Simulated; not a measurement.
# Se2Sc2, PBE with spin-orbit coupling: a self-consistent calculation at fixed positions

Program: an electronic-structure code (development build), plane waves with its own PAW datasets. The cell is strained, with displaced atoms. It was generated, and needn't be a real material.

## Input

Lengths are in Å, energies in eV and positions fractional. Keys for the starting density, mixing and convergence are left out.

```yaml
crystal:
  lattice:
    - [-2.73885, 5.461934, 2.731571]
    - [2.812224, 0.020943, 2.763058]
    - [2.796392, 2.74135, 0.036775]
  atoms:
    - { symbol: Se, position: [0.215441, 0.768782, 0.493643] }
    - { symbol: Se, position: [0.747969, 0.290508, 0.483875] }
    - { symbol: Sc, position: [0.006738, 0.03971, 0.990038] }
    - { symbol: Sc, position: [0.502962, 0.521285, 0.009649] }
kpoints:
  mp_grid: { grid: [3, 5, 6], shift: [0.0, 0.5, 0.0] }
magnetization:
  noncollinear: true
  spin_orbit: true
scf:
  occupations: { method: fermi_dirac }
hamiltonian:
  pseudopotentials: { kind: paw_fr }
  xc: pbe
basis:
  ecutwfc: 420
```

## Result

- Free energy: -15216.3168 eV per cell, -3804.0792 eV per atom (its zero depends on the PAW datasets)
- Energy extrapolated to zero smearing: -15216.2724 eV per cell
- Valence electrons: 54
- k-points at the start of the run: 46
- Spin: spinor wavefunctions, with every site's spin moment under 0.01 μB

Electrons near each atom are the smooth valence density's integral over a sphere (radii in Å: Se 1.40, Sc 1.40). The spheres may overlap, only waves up to 11 Å⁻¹ are summed, and the values aren't ionic charges.

| Atom | Electrons |
|---|---|
| Se 1 | 15.27 |
| Se 2 | 15.23 |
| Sc 3 | 9.68 |
| Sc 4 | 9.50 |

Long-wave Fourier components of the smooth valence density, as the integral over the cell of the density times exp(-iG·r), in electrons:

| h k l | d, Å | Re | Im |
|---|---|---|---|
| 1 0 0 | 6.313 | 2.95 | 0.12 |
| 0 1 1 | 3.375 | 0.92 | -0.06 |
| 0 1 0 | 3.313 | -1.69 | -0.50 |
| 1 0 1 | 3.294 | -1.58 | 0.38 |
| 1 1 1 | 3.213 | -9.53 | -2.97 |
| 1 -1 0 | 3.180 | -8.54 | -4.63 |
| 2 0 0 | 3.157 | -8.33 | -5.90 |
| 0 0 1 | 3.156 | -9.33 | -1.59 |
| 1 -1 -1 | 2.785 | 31.9 | 6.61 |
| 1 1 0 | 2.736 | 31.4 | -4.01 |
| 2 0 1 | 2.731 | 30.8 | 5.22 |
| 2 1 1 | 2.530 | -4.66 | -0.74 |
| 2 -1 0 | 2.525 | -2.44 | -0.68 |
| 1 0 -1 | 2.509 | -2.56 | -0.90 |

This state isn't known to be the ground state.
